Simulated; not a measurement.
# TeO2Li2, a composed functional: a self-consistent calculation at fixed positions

Program: an electronic-structure code (development build), plane waves with its own PAW datasets. The cell is a known structure type with other elements put in, at an estimated volume. It was generated, and needn't be a real material.

## Input

Lengths are in Å, energies in eV and positions fractional. Keys for the starting density, mixing and convergence are left out.

```yaml
crystal:
  lattice:
    - [0.0, 3.393745, 0.0]
    - [3.393745, 0.0, 0.0]
    - [1.696873, 1.696873, -5.368991]
  atoms:
    - { symbol: Te, position: [0.0, 0.0, 0.0] }
    - { symbol: O, position: [0.25, 0.75, 0.5] }
    - { symbol: O, position: [0.75, 0.25, 0.5] }
    - { symbol: Li, position: [0.33969, 0.33969, 0.32062] }
    - { symbol: Li, position: [0.66031, 0.66031, 0.67938] }
kpoints:
  mp_grid: { grid: [4, 4, 2], shift: [0, 0, 0] }
magnetization:
  spin_polarized: false
scf:
  occupations: { method: cold, width: 0.0117 }
hamiltonian:
  pseudopotentials: { kind: paw }
  xc: { preset: r2scan0, exx: 0.24 }
basis:
  ecutwfc: 500
```

## Result

The hybrid ran on the mesh above. Its free energy and density were then corrected to a 6×6×4 mesh, by adding the change that an r2SCAN run showed between the two meshes.

- Free energy: -8536.6075 eV per cell, -1707.3215 eV per atom (its zero depends on the PAW datasets)
- Valence electrons: 34
- k-points at the start of the run: 14
- Spin: not polarised

Electrons near each atom are the smooth valence density's integral over a sphere (radii in Å: Te 1.40, O 0.95, Li 1.40). The spheres may overlap, only waves up to 11 Å⁻¹ are summed, and the values aren't ionic charges.

| Atom | Electrons |
|---|---|
| Te 1 | 13.83 |
| O 2 | 5.45 |
| O 3 | 5.45 |
| Li 4 | 3.81 |
| Li 5 | 3.81 |

Long-wave Fourier components of the smooth valence density, as its integral over the cell times exp(-iG·r), in electrons:

| h k l | d, Å | Re | Im |
|---|---|---|---|
| 0 0 1 | 5.369 | -0.20 | 0.00 |
| 0 1 0 | 3.236 | 7.77 | 0.00 |
| 0 1 1 | 3.236 | 7.78 | 0.00 |
| 1 0 0 | 3.236 | 7.77 | 0.00 |
| 1 0 1 | 3.236 | 7.78 | 0.00 |
| 0 0 2 | 2.684 | 14.5 | 0.00 |
| 0 1 2 | 2.463 | 11.1 | 0.00 |
| 0 1 -1 | 2.463 | 11.1 | 0.00 |
| 1 0 2 | 2.463 | 11.1 | 0.00 |
| 1 0 -1 | 2.463 | 11.1 | 0.00 |
| 1 1 1 | 2.400 | 3.19 | 0.00 |
| 1 -1 0 | 2.400 | 3.30 | 0.00 |
| 1 1 0 | 2.191 | 12.0 | 0.00 |
| 1 1 2 | 2.191 | 12.0 | 0.00 |

This state isn't known to be the ground state.
